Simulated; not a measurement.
# Zn4Co2O8, r2SCAN +U: a self-consistent calculation at fixed positions

Program: an electronic-structure code (development build), plane waves with its own PAW datasets. The cell is a known structure type with other elements put in, then strained and with its atoms displaced. It was generated, and needn't be a real material.

## Input

Lengths are in Å, energies in eV and positions fractional. Keys for the starting density, mixing and convergence are left out.

```yaml
crystal:
  lattice:
    - [-0.036768, 4.144759, 4.156105]
    - [4.08211, -0.016555, 4.135892]
    - [4.102532, 4.144969, -0.036978]
  atoms:
    - { symbol: Zn, position: [0.474116, 0.49231, 0.515561] }
    - { symbol: Zn, position: [0.975957, 0.52227, 0.49469] }
    - { symbol: Zn, position: [0.489105, 0.502621, 0.999747] }
    - { symbol: Zn, position: [0.494056, 0.99422, 0.508409] }
    - { symbol: Co, position: [0.876174, 0.873122, 0.872753] }
    - { symbol: Co, position: [0.129357, 0.140609, 0.124791] }
    - { symbol: O, position: [0.220255, 0.265866, 0.266285] }
    - { symbol: O, position: [0.243735, 0.744513, 0.743434] }
    - { symbol: O, position: [0.259018, 0.253154, 0.73391] }
    - { symbol: O, position: [0.747551, 0.264216, 0.760073] }
    - { symbol: O, position: [0.757034, 0.242031, 0.253347] }
    - { symbol: O, position: [0.746767, 0.74261, 0.764175] }
    - { symbol: O, position: [0.251233, 0.742511, 0.24961] }
    - { symbol: O, position: [0.758382, 0.740374, 0.242848] }
kpoints:
  mp_grid: { grid: [4, 4, 4], shift: [0.5, 0.5, 0.0] }
magnetization:
  spin_polarized: false
scf:
  occupations: { method: fermi_dirac }
  lower_state_search: "off"
hamiltonian:
  pseudopotentials: { kind: paw }
  xc: r2scan
  hubbard:
    projectors: all-electron-ortho-atomic
    sites: [{ species: Co, l: d, u_eff: 6.33 }]
basis:
  ecutwfc: 500
```

## Result

- Free energy: -28100.2042 eV per cell, -2007.1574 eV per atom (its zero depends on the PAW datasets)
- Energy extrapolated to zero smearing: -28100.0955 eV per cell
- Valence electrons: 130
- k-points at the start of the run: 32
- Spin: not polarised

Electrons near each atom are the smooth valence density's integral over a sphere (radii in Å: Zn 1.40, Co 1.39, O 0.95). The spheres may overlap, only waves up to 11 Å⁻¹ are summed, and the values aren't ionic charges.

| Atom | Electrons |
|---|---|
| Zn 1 | 11.92 |
| Zn 2 | 11.96 |
| Zn 3 | 11.78 |
| Zn 4 | 11.62 |
| Co 5 | 17.90 |
| Co 6 | 17.71 |
| O 7 | 5.78 |
| O 8 | 5.76 |
| O 9 | 5.73 |
| O 10 | 5.70 |
| O 11 | 5.68 |
| O 12 | 5.74 |
| O 13 | 5.70 |
| O 14 | 5.71 |

Eigenvalues of the Hubbard occupation matrices (for one spin):

- Co 5 3d: 0.32 0.33 0.92 0.99 0.99
- Co 6 3d: 0.31 0.34 0.92 0.99 0.99

Long-wave Fourier components of the smooth valence density, as its integral over the cell times exp(-iG·r), in electrons:

| h k l | d, Å | Re | Im |
|---|---|---|---|
| 0 0 1 | 4.806 | 0.06 | 1.29 |
| 1 0 0 | 4.805 | 1.59 | -1.44 |
| 0 1 0 | 4.774 | -2.47 | 0.66 |
| 1 1 1 | 4.749 | -1.80 | 1.09 |
| 1 1 0 | 4.164 | -1.96 | 1.59 |
| 1 0 1 | 4.153 | -0.26 | -1.49 |
| 0 1 1 | 4.110 | -1.76 | 0.03 |
| 0 1 -1 | 2.947 | 24.0 | -0.63 |
| 1 0 -1 | 2.946 | 23.9 | 4.12 |
| 2 1 1 | 2.935 | -24.7 | 5.81 |
| 1 -1 0 | 2.927 | 24.3 | 0.47 |
| 1 1 2 | 2.916 | -24.0 | 1.51 |
| 1 2 1 | 2.905 | -24.0 | 2.21 |
| 1 1 -1 | 2.519 | 31.0 | -2.13 |

This state isn't known to be the ground state.
